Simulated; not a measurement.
# Cu6Zr2, PBE: a self-consistent calculation at fixed positions

Program: an electronic-structure code (development build), plane waves with its own PAW datasets. The cell is a known structure type with other elements put in, then strained and with its atoms displaced. It was generated, and needn't be a real material.

## Input

Lengths are in Å, energies in eV and positions fractional. Keys for the starting density, mixing and convergence are left out.

```yaml
crystal:
  lattice:
    - [5.424813, 0.010519, -0.083691]
    - [-2.703297, 4.803145, 0.198108]
    - [-0.067886, 0.146361, 4.513569]
  atoms:
    - { symbol: Cu, position: [0.866034, 0.695498, 0.260835] }
    - { symbol: Cu, position: [0.158997, 0.866286, 0.69248] }
    - { symbol: Cu, position: [0.338532, 0.161559, 0.25646] }
    - { symbol: Cu, position: [0.175264, 0.336731, 0.80972] }
    - { symbol: Cu, position: [0.84735, 0.155486, 0.30883] }
    - { symbol: Cu, position: [0.671662, 0.890526, 0.726819] }
    - { symbol: Zr, position: [0.294707, 0.597912, 0.288963] }
    - { symbol: Zr, position: [0.692011, 0.352866, 0.769882] }
kpoints:
  mp_grid: { grid: [4, 4, 4], shift: [0.0, 0.0, 0.0] }
magnetization:
  spin_polarized: false
scf:
  occupations: { method: fermi_dirac }
  lower_state_search: "off"
hamiltonian:
  pseudopotentials: { kind: paw }
  xc: pbe
basis:
  ecutwfc: 420
```

## Result

- Free energy: -48118.0519 eV per cell, -6014.7565 eV per atom (its zero depends on the PAW datasets)
- Energy extrapolated to zero smearing: -48117.9592 eV per cell
- Valence electrons: 138
- k-points at the start of the run: 36
- Spin: not polarised

Electrons near each atom are the smooth valence density's integral over a sphere (radii in Å: Cu 1.40, Zr 1.40). The spheres may overlap, only waves up to 11 Å⁻¹ are summed, and the values aren't ionic charges.

| Atom | Electrons |
|---|---|
| Cu 1 | 18.66 |
| Cu 2 | 18.68 |
| Cu 3 | 18.77 |
| Cu 4 | 18.81 |
| Cu 5 | 18.86 |
| Cu 6 | 18.69 |
| Zr 7 | 10.21 |
| Zr 8 | 10.06 |

Long-wave Fourier components of the smooth valence density, as its integral over the cell times exp(-iG·r), in electrons:

| h k l | d, Å | Re | Im |
|---|---|---|---|
| 0 1 0 | 4.801 | 15.8 | -5.56 |
| 1 0 0 | 4.733 | 15.3 | -2.55 |
| 1 -1 0 | 4.711 | 9.73 | 1.29 |
| 0 0 1 | 4.505 | -11.1 | -1.04 |
| 0 1 1 | 3.397 | -20.0 | -3.44 |
| 1 -1 -1 | 3.355 | 20.5 | 5.61 |
| 1 0 1 | 3.272 | 6.46 | -8.63 |
| 1 0 -1 | 3.254 | -11.9 | -1.05 |
| 0 1 -1 | 3.183 | -0.63 | -11.6 |
| 1 -1 1 | 3.165 | -10.1 | -1.68 |
| 1 1 0 | 2.763 | -16.8 | 11.1 |
| 1 -2 0 | 2.750 | -19.6 | -0.17 |
| 2 -1 0 | 2.711 | -16.2 | -8.58 |
| 1 -2 -1 | 2.425 | 8.78 | 1.16 |

This state isn't known to be the ground state.
